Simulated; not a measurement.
# AuGd2Ge4Al6, a composed functional: a self-consistent calculation at fixed positions

Program: an electronic-structure code (development build), plane waves with its own PAW datasets. The cell is a known structure type with other elements put in, at an estimated volume. It was generated, and needn't be a real material.

## Input

Lengths are in Å, energies in eV and positions fractional. Keys for the starting density, mixing and convergence are left out.

```yaml
crystal:
  lattice:
    - [4.222405, 0.0, 0.0]
    - [-2.111202, 3.65671, 0.0]
    - [-2.111202, 1.218903, 17.056223]
  atoms:
    - { symbol: Au, position: [0.0, 0.0, 0.0] }
    - { symbol: Gd, position: [0.43407, 0.56593, 0.30231] }
    - { symbol: Gd, position: [0.56593, 0.43407, 0.69769] }
    - { symbol: Ge, position: [0.13538, 0.86462, 0.40614] }
    - { symbol: Ge, position: [0.86462, 0.13538, 0.59386] }
    - { symbol: Ge, position: [0.73343, 0.26657, 0.20019] }
    - { symbol: Ge, position: [0.26657, 0.73343, 0.79981] }
    - { symbol: Al, position: [0.81469, 0.18531, 0.44397] }
    - { symbol: Al, position: [0.18531, 0.81469, 0.55603] }
    - { symbol: Al, position: [0.68268, 0.31732, 0.04794] }
    - { symbol: Al, position: [0.31732, 0.68268, 0.95206] }
    - { symbol: Al, position: [0.05126, 0.94874, 0.15378] }
    - { symbol: Al, position: [0.94874, 0.05126, 0.84622] }
kpoints:
  mp_grid: { grid: [5, 5, 1], shift: [0.0, 0.0, 0.0] }
magnetization:
  spin_polarized: false
scf:
  occupations: { method: fermi_dirac, width: 0.0171 }
  lower_state_search: "off"
hamiltonian:
  pseudopotentials: { kind: paw }
  xc: { exchange: { b88: 0.33, rpw86: 0.67 }, correlation: lyp }
basis:
  ecutwfc: 420
```

## Result

- Free energy: -52501.5501 eV per cell, -4038.5808 eV per atom (its zero depends on the PAW datasets)
- Energy extrapolated to zero smearing: -52501.5431 eV per cell
- Valence electrons: 129
- k-points at the start of the run: 9
- Spin: not polarised

Electrons near each atom are the smooth valence density's integral over a sphere (radii in Å: Au 1.40, Gd 1.40, Ge 1.40, Al 1.40). The spheres may overlap, only waves up to 11 Å⁻¹ are summed, and the values aren't ionic charges.

| Atom | Electrons |
|---|---|
| Au 1 | 18.28 |
| Gd 2 | 15.89 |
| Gd 3 | 15.89 |
| Ge 4 | 13.33 |
| Ge 5 | 13.33 |
| Ge 6 | 13.30 |
| Ge 7 | 13.30 |
| Al 8 | 2.27 |
| Al 9 | 2.27 |
| Al 10 | 2.30 |
| Al 11 | 2.30 |
| Al 12 | 2.21 |
| Al 13 | 2.21 |

Long-wave Fourier components of the smooth valence density, as its integral over the cell times exp(-iG·r), in electrons:

| h k l | d, Å | Re | Im |
|---|---|---|---|
| 0 0 1 | 17.056 | -3.80 | 0.00 |
| 0 0 2 | 8.528 | -13.7 | 0.00 |
| 0 0 3 | 5.685 | 23.2 | 0.00 |
| 0 0 4 | 4.264 | 11.9 | 0.00 |
| 1 0 0 | 3.647 | 5.17 | 0.00 |
| 0 1 0 | 3.647 | 5.17 | 0.00 |
| 1 -1 -1 | 3.647 | 5.16 | 0.00 |
| 1 0 -1 | 3.620 | 4.90 | 0.00 |
| 0 1 1 | 3.620 | 4.90 | 0.00 |
| 1 -1 0 | 3.620 | 4.88 | 0.00 |
| 1 0 1 | 3.516 | 10.3 | 0.00 |
| 0 1 -1 | 3.516 | 10.3 | 0.00 |
| 1 -1 -2 | 3.516 | 10.3 | 0.00 |
| 1 0 -2 | 3.443 | 4.43 | 0.00 |

A later search on this cell and these settings reached a state 5.8 meV per atom lower, so the state above isn't the ground state.
